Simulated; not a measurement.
# Ca2H2Br2, a composed functional: a self-consistent calculation at fixed positions

Program: an electronic-structure code (development build), plane waves with its own PAW datasets. The cell is disordered. It was generated, and needn't be a real material.

## Input

Lengths are in Å, energies in eV and positions fractional. Keys for the starting density, mixing and convergence are left out.

```yaml
crystal:
  lattice:
    - [4.865126, -0.721014, 0.406459]
    - [0.413801, 5.857264, 0.117994]
    - [-0.147824, -0.370083, 4.535107]
  atoms:
    - { symbol: Ca, position: [0.110118, 0.002407, 0.597167] }
    - { symbol: Ca, position: [0.299193, 0.511959, 0.008523] }
    - { symbol: H, position: [0.900157, 0.648883, 0.328985] }
    - { symbol: H, position: [0.513541, 0.790892, 0.389165] }
    - { symbol: Br, position: [0.674236, 0.340916, 0.470177] }
    - { symbol: Br, position: [0.58616, 0.008069, 0.025508] }
kpoints:
  mp_grid: { grid: [4, 3, 4], shift: [0.0, 0.5, 0.5] }
magnetization:
  spin_polarized: false
scf:
  occupations: { method: gaussian, width: 0.159 }
  lower_state_search: "off"
hamiltonian:
  pseudopotentials: { kind: paw }
  xc: { exchange: slater, correlation: pbe }
basis:
  ecutwfc: 420
```

## Result

- Free energy: -8843.4982 eV per cell, -1473.9164 eV per atom (its zero depends on the PAW datasets)
- Energy extrapolated to zero smearing: -8843.4803 eV per cell
- Valence electrons: 36
- k-points at the start of the run: 24
- Spin: not polarised

Electrons near each atom are the smooth valence density's integral over a sphere (radii in Å: Ca 1.40, H 0.66, Br 1.40). The spheres may overlap, only waves up to 11 Å⁻¹ are summed, and the values aren't ionic charges.

| Atom | Electrons |
|---|---|
| Ca 1 | 8.35 |
| Ca 2 | 8.32 |
| H 3 | 0.51 |
| H 4 | 0.52 |
| Br 5 | 6.05 |
| Br 6 | 6.05 |

Long-wave Fourier components of the smooth valence density, as its integral over the cell times exp(-iG·r), in electrons:

| h k l | d, Å | Re | Im |
|---|---|---|---|
| 0 1 0 | 5.846 | 2.27 | -2.65 |
| 1 0 0 | 4.913 | -3.39 | -4.34 |
| 0 0 1 | 4.536 | 0.09 | 0.81 |
| 1 -1 0 | 3.900 | 0.78 | 0.60 |
| 0 1 -1 | 3.691 | -6.38 | -1.54 |
| 1 1 0 | 3.636 | 7.01 | 3.12 |
| 0 1 1 | 3.486 | -5.13 | 6.45 |
| 1 0 1 | 3.433 | -3.72 | -0.70 |
| 1 0 -1 | 3.241 | -9.46 | -7.07 |
| 1 -1 1 | 3.090 | -1.41 | 15.4 |
| 0 2 0 | 2.923 | 11.5 | 0.81 |
| 1 1 1 | 2.845 | -3.17 | 12.4 |
| 1 -1 -1 | 2.840 | -4.76 | 7.91 |
| 1 1 -1 | 2.829 | -7.80 | 7.09 |

This state isn't known to be the ground state.
